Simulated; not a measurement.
# Rb2Be3S4, a composed functional: a self-consistent calculation at fixed positions

Program: an electronic-structure code (development build), plane waves with its own PAW datasets. The cell is a known structure type with other elements put in, then strained and with its atoms displaced. It was generated, and needn't be a real material.

## Input

Lengths are in Å, energies in eV and positions fractional. Keys for the starting density, mixing and convergence are left out.

```yaml
crystal:
  lattice:
    - [-3.005872, 5.103816, -0.052924]
    - [2.986763, -0.076198, 6.260693]
    - [2.946521, 5.068829, -0.04277]
  atoms:
    - { symbol: Rb, position: [0.342043, 0.699796, 0.654794] }
    - { symbol: Rb, position: [0.630849, 0.284379, 0.364578] }
    - { symbol: Be, position: [0.996387, 0.990134, 0.00185] }
    - { symbol: S, position: [0.278642, 0.23862, 0.08484] }
    - { symbol: S, position: [0.963864, 0.24573, 0.698353] }
    - { symbol: S, position: [0.676275, 0.75191, 0.980888] }
    - { symbol: S, position: [0.060937, 0.755531, 0.265561] }
    - { symbol: Be, position: [0.022262, 0.015701, 0.487891] }
    - { symbol: Be, position: [0.507116, 0.991883, 0.984654] }
kpoints:
  mp_grid: { grid: [2, 2, 2], shift: [0, 0, 0] }
magnetization:
  spin_polarized: false
scf:
  occupations: { method: fermi_dirac }
hamiltonian:
  pseudopotentials: { kind: paw }
  xc:
    exchange: pbe
    correlation: pbe
    exx: { coeff: 0.308, omega: 0.14 }
basis:
  ecutwfc: 420
```

## Result

The hybrid ran on the mesh above. Its free energy and density were then corrected to a 4×3×4 mesh, by adding the change that a PBE run showed between the two meshes.

- Free energy: -10435.8164 eV per cell, -1159.5352 eV per atom (its zero depends on the PAW datasets)
- Valence electrons: 48
- k-points at the start of the run: 8
- Spin: not polarised

Electrons near each atom are the smooth valence density's integral over a sphere (radii in Å: Rb 1.40, Be 1.31, S 1.32). The spheres may overlap, only waves up to 11 Å⁻¹ are summed, and the values aren't ionic charges.

| Atom | Electrons |
|---|---|
| Rb 1 | 7.48 |
| Rb 2 | 7.48 |
| Be 3 | 1.69 |
| S 4 | 5.40 |
| S 5 | 5.37 |
| S 6 | 5.38 |
| S 7 | 5.37 |
| Be 8 | 1.89 |
| Be 9 | 1.84 |

Long-wave Fourier components of the smooth valence density, as its integral over the cell times exp(-iG·r), in electrons:

| h k l | d, Å | Re | Im |
|---|---|---|---|
| 0 1 0 | 6.255 | 1.01 | -0.15 |
| 1 0 1 | 5.085 | 1.52 | 0.54 |
| 1 -1 0 | 4.794 | -0.41 | 0.89 |
| 1 0 0 | 4.752 | -0.80 | -1.82 |
| 0 0 1 | 4.742 | -0.02 | -1.54 |
| 0 1 1 | 4.721 | -0.21 | 1.72 |
| 1 -1 1 | 3.982 | -4.79 | -0.85 |
| 1 1 1 | 3.910 | -3.44 | 0.37 |
| 1 -2 0 | 3.264 | 5.76 | 0.59 |
| 0 1 -1 | 3.242 | 5.33 | 2.33 |
| 1 1 0 | 3.225 | 5.21 | -0.13 |
| 0 2 1 | 3.220 | 4.92 | 1.64 |
| 0 2 0 | 3.127 | -17.7 | -1.05 |
| 1 -1 -1 | 2.976 | 18.0 | 1.60 |

This state isn't known to be the ground state.
